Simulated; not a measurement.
# ZrCl, r2SCAN: a self-consistent calculation at fixed positions

Program: an electronic-structure code (development build), plane waves with its own PAW datasets. The cell is a known structure type with other elements put in, then strained and with its atoms displaced. It was generated, and needn't be a real material.

## Input

Lengths are in Å, energies in eV and positions fractional. Keys for the starting density, mixing and convergence are left out.

```yaml
crystal:
  lattice:
    - [0.007731, 2.504455, 2.506375]
    - [2.580294, -0.027119, 2.541225]
    - [2.524669, 2.483682, 0.028505]
  atoms:
    - { symbol: Zr, position: [0.91834, 0.058896, 0.994124] }
    - { symbol: Cl, position: [0.544963, 0.495329, 0.467504] }
kpoints:
  mp_grid: { grid: [6, 6, 6], shift: [0.0, 0.0, 0.5] }
magnetization:
  spin_polarized: false
scf:
  occupations: { method: fermi_dirac }
  lower_state_search: "off"
hamiltonian:
  pseudopotentials: { kind: paw }
  xc: r2scan
basis:
  ecutwfc: 500
```

## Result

- Free energy: -5278.7564 eV per cell, -2639.3782 eV per atom (its zero depends on the PAW datasets)
- Energy extrapolated to zero smearing: -5278.7395 eV per cell
- Valence electrons: 19
- k-points at the start of the run: 108
- Spin: not polarised

Electrons near each atom are the smooth valence density's integral over a sphere (radii in Å: Zr 1.40, Cl 1.28). The spheres may overlap, only waves up to 11 Å⁻¹ are summed, and the values aren't ionic charges.

| Atom | Electrons |
|---|---|
| Zr 1 | 10.57 |
| Cl 2 | 6.81 |

Long-wave Fourier components of the smooth valence density, as the integral over the cell of the density times exp(-iG·r), in electrons:

| h k l | d, Å | Re | Im |
|---|---|---|---|
| 0 1 0 | 2.957 | 2.11 | -2.30 |
| 1 1 1 | 2.915 | 2.39 | 1.24 |
| 1 0 0 | 2.903 | 1.81 | 3.86 |
| 0 0 1 | 2.872 | 2.49 | -0.48 |
| 0 1 1 | 2.548 | 7.11 | -0.98 |
| 1 1 0 | 2.509 | 7.13 | 0.04 |
| 1 0 1 | 2.507 | 6.53 | 2.27 |
| 1 2 1 | 1.810 | 3.46 | -0.49 |
| 1 -1 0 | 1.804 | 2.49 | 1.59 |
| 0 1 -1 | 1.775 | 3.06 | -1.09 |
| 2 1 1 | 1.772 | 2.65 | 1.20 |
| 1 1 2 | 1.770 | 3.16 | 0.64 |
| 1 0 -1 | 1.766 | 2.86 | 0.65 |
| 0 2 1 | 1.551 | 0.91 | -1.07 |

This state isn't known to be the ground state.
